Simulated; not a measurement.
# Y4Ta4Mg2, RPBE with spin-orbit coupling: a self-consistent calculation at fixed positions

Program: an electronic-structure code (development build), plane waves with its own PAW datasets. The cell is a known structure type with other elements put in, then strained and with its atoms displaced. It was generated, and needn't be a real material.

## Input

Lengths are in Å, energies in eV and positions fractional. Keys for the starting density, mixing and convergence are left out.

```yaml
crystal:
  lattice:
    - [8.133119, -0.043488, 0.049238]
    - [-0.043488, 7.47617, 0.011842]
    - [0.024152, 0.005809, 3.896826]
  atoms:
    - { symbol: "Y", position: [0.178793, 0.669241, 0.493229] }
    - { symbol: "Y", position: [0.325314, 0.173229, 0.507889] }
    - { symbol: "Y", position: [0.825603, 0.326684, 0.509462] }
    - { symbol: "Y", position: [0.668368, 0.827362, 0.50193] }
    - { symbol: Ta, position: [0.381177, 0.880473, 0.974709] }
    - { symbol: Ta, position: [0.123696, 0.384771, 0.992949] }
    - { symbol: Ta, position: [0.619515, 0.12015, 0.994854] }
    - { symbol: Ta, position: [0.885125, 0.610692, 0.004104] }
    - { symbol: Mg, position: [0.997086, 0.009753, 0.005422] }
    - { symbol: Mg, position: [0.498894, 0.505438, 0.99788] }
kpoints:
  mp_grid: { grid: [3, 3, 5], shift: [0.0, 0.0, 0.5] }
magnetization:
  noncollinear: true
  spin_orbit: true
scf:
  occupations: { method: gaussian, width: 0.0104 }
hamiltonian:
  pseudopotentials: { kind: paw_fr }
  xc: rpbe
basis:
  ecutwfc: 420
```

## Result

- Free energy: -59142.1955 eV per cell, -5914.2195 eV per atom (its zero depends on the PAW datasets)
- Energy extrapolated to zero smearing: -59142.1949 eV per cell
- Valence electrons: 116
- k-points at the start of the run: 23
- Spin: spinor wavefunctions, with every site's spin moment under 0.01 μB

Electrons near each atom are the smooth valence density's integral over a sphere (radii in Å: Y 1.40, Ta 1.40, Mg 1.40). The spheres may overlap, only waves up to 11 Å⁻¹ are summed, and the values aren't ionic charges.

| Atom | Electrons |
|---|---|
| Y 1 | 9.09 |
| Y 2 | 9.06 |
| Y 3 | 9.09 |
| Y 4 | 9.05 |
| Ta 5 | 11.27 |
| Ta 6 | 11.30 |
| Ta 7 | 11.26 |
| Ta 8 | 11.26 |
| Mg 9 | 8.93 |
| Mg 10 | 8.96 |

Long-wave Fourier components of the smooth valence density, as its integral over the cell times exp(-iG·r), in electrons:

| h k l | d, Å | Re | Im |
|---|---|---|---|
| 1 0 0 | 8.132 | -0.58 | -0.64 |
| 0 1 0 | 7.476 | -0.86 | -0.67 |
| 1 -1 0 | 5.535 | -13.4 | 1.85 |
| 1 1 0 | 5.473 | -12.1 | -0.65 |
| 2 0 0 | 4.066 | 2.51 | 0.25 |
| 0 0 1 | 3.897 | 22.4 | 2.17 |
| 0 2 0 | 3.738 | 4.65 | -1.57 |
| 2 -1 0 | 3.589 | 2.98 | -0.61 |
| 2 1 0 | 3.555 | -2.27 | 0.54 |
| 1 0 1 | 3.531 | 1.07 | -1.44 |
| 1 0 -1 | 3.497 | -0.28 | 1.52 |
| 0 1 1 | 3.460 | 0.03 | 0.36 |
| 0 1 -1 | 3.451 | -0.85 | -1.13 |
| 1 -2 0 | 3.411 | -1.23 | 0.99 |

This state isn't known to be the ground state.
